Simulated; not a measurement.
# ScSe, Hartree-Fock: a self-consistent calculation at fixed positions

Program: an electronic-structure code (development build), plane waves with its own PAW datasets. The cell is a known structure type with other elements put in, at an estimated volume. It was generated, and needn't be a real material.

## Input

Lengths are in Å, energies in eV and positions fractional. Keys for the starting density, mixing and convergence are left out.

```yaml
crystal:
  lattice:
    - [3.241586, 0.0, 0.0]
    - [-1.620793, 2.807299, 0.0]
    - [0.0, 0.0, 5.021606]
  atoms:
    - { symbol: Sc, position: [0.3333, 0.6667, 0.5] }
    - { symbol: Se, position: [0.0, 0.0, 0.0] }
kpoints:
  mp_grid: { grid: [4, 4, 2], shift: [0, 0, 0] }
magnetization:
  spin_polarized: false
scf:
  occupations: { method: fermi_dirac }
hamiltonian:
  pseudopotentials: { kind: paw }
  xc: hf
basis:
  ecutwfc: 420
```

## Result

The hybrid ran on the mesh above. Its free energy and density were then corrected to a 6×6×4 mesh, by adding the change that a PBE run showed between the two meshes.

- Free energy: -7543.7557 eV per cell, -3771.8778 eV per atom (its zero depends on the PAW datasets)
- Valence electrons: 27
- k-points at the start of the run: 14
- Spin: not polarised

Electrons near each atom are the smooth valence density's integral over a sphere (radii in Å: Sc 1.40, Se 1.40). The spheres may overlap, only waves up to 11 Å⁻¹ are summed, and the values aren't ionic charges.

| Atom | Electrons |
|---|---|
| Sc 1 | 9.16 |
| Se 2 | 14.95 |

Long-wave Fourier components of the smooth valence density, as the integral over the cell of the density times exp(-iG·r), in electrons:

| h k l | d, Å | Re | Im |
|---|---|---|---|
| 0 0 1 | 5.022 | 5.28 | 0.00 |
| 0 1 0 | 2.807 | 7.43 | 4.84 |
| 1 0 0 | 2.807 | 7.43 | -4.84 |
| 1 -1 0 | 2.807 | 7.43 | 4.84 |
| 0 0 2 | 2.511 | 14.8 | 0.00 |
| 0 1 1 | 2.450 | 11.9 | -4.28 |
| 0 1 -1 | 2.450 | 11.9 | -4.28 |
| 1 0 1 | 2.450 | 11.9 | 4.28 |
| 1 0 -1 | 2.450 | 11.9 | 4.28 |
| 1 -1 1 | 2.450 | 11.9 | -4.28 |
| 1 -1 -1 | 2.450 | 11.9 | -4.28 |
| 0 1 2 | 1.871 | 5.28 | 3.17 |
| 0 1 -2 | 1.871 | 5.28 | 3.17 |
| 1 0 2 | 1.871 | 5.28 | -3.17 |

This state isn't known to be the ground state.
